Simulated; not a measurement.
# NiTe2, a composed functional: a self-consistent calculation at fixed positions

Program: an electronic-structure code (development build), plane waves with its own PAW datasets. The cell is a known structure type with other elements put in, at an estimated volume. It was generated, and needn't be a real material.

## Input

Lengths are in Å, energies in eV and positions fractional. Keys for the starting density, mixing and convergence are left out.

```yaml
crystal:
  lattice:
    - [4.857654, 0.0, 0.0]
    - [0.0, 4.857654, 0.0]
    - [0.0, 0.0, 3.20001]
  atoms:
    - { symbol: Ni, position: [0.0, 0.0, 0.0] }
    - { symbol: Te, position: [0.0, 0.5, 0.5] }
    - { symbol: Te, position: [0.5, 0.0, 0.5] }
kpoints:
  mp_grid: { grid: [2, 2, 3], shift: [0, 0, 0] }
magnetization:
  spin_polarized: false
scf:
  occupations: { method: fermi_dirac }
hamiltonian:
  pseudopotentials: { kind: paw }
  xc:
    exchange: pbe
    correlation: pbe
    exx: [{ coeff: 0.34, omega: 0.728 }, { coeff: 0.115 }]
basis:
  ecutwfc: 420
```

## Result

The hybrid ran on the mesh above. Its free energy and density were then corrected to a 4×4×6 mesh, by adding the change that a PBE run showed between the two meshes.

- Free energy: -19807.0621 eV per cell, -6602.3540 eV per atom (its zero depends on the PAW datasets)
- Valence electrons: 50
- k-points at the start of the run: 6
- Spin: not polarised

Electrons near each atom are the smooth valence density's integral over a sphere (radii in Å: Ni 1.38, Te 1.40). The spheres may overlap, only waves up to 11 Å⁻¹ are summed, and the values aren't ionic charges.

| Atom | Electrons |
|---|---|
| Ni 1 | 17.37 |
| Te 2 | 13.91 |
| Te 3 | 13.91 |

Long-wave Fourier components of the smooth valence density, as its integral over the cell times exp(-iG·r), in electrons:

| h k l | d, Å | Re | Im |
|---|---|---|---|
| 0 1 0 | 4.858 | 16.0 | 0.00 |
| 1 0 0 | 4.858 | 16.0 | 0.00 |
| 1 1 0 | 3.435 | -6.24 | 0.00 |
| 1 -1 0 | 3.435 | -6.24 | 0.00 |
| 0 0 1 | 3.200 | -5.57 | 0.00 |
| 0 1 1 | 2.672 | 12.9 | 0.00 |
| 0 1 -1 | 2.672 | 12.9 | 0.00 |
| 1 0 1 | 2.672 | 12.9 | 0.00 |
| 1 0 -1 | 2.672 | 12.9 | 0.00 |
| 0 2 0 | 2.429 | 27.3 | 0.00 |
| 2 0 0 | 2.429 | 27.3 | 0.00 |
| 1 1 1 | 2.341 | 26.4 | 0.00 |
| 1 1 -1 | 2.341 | 26.4 | 0.00 |
| 1 -1 1 | 2.341 | 26.4 | 0.00 |

This state isn't known to be the ground state.
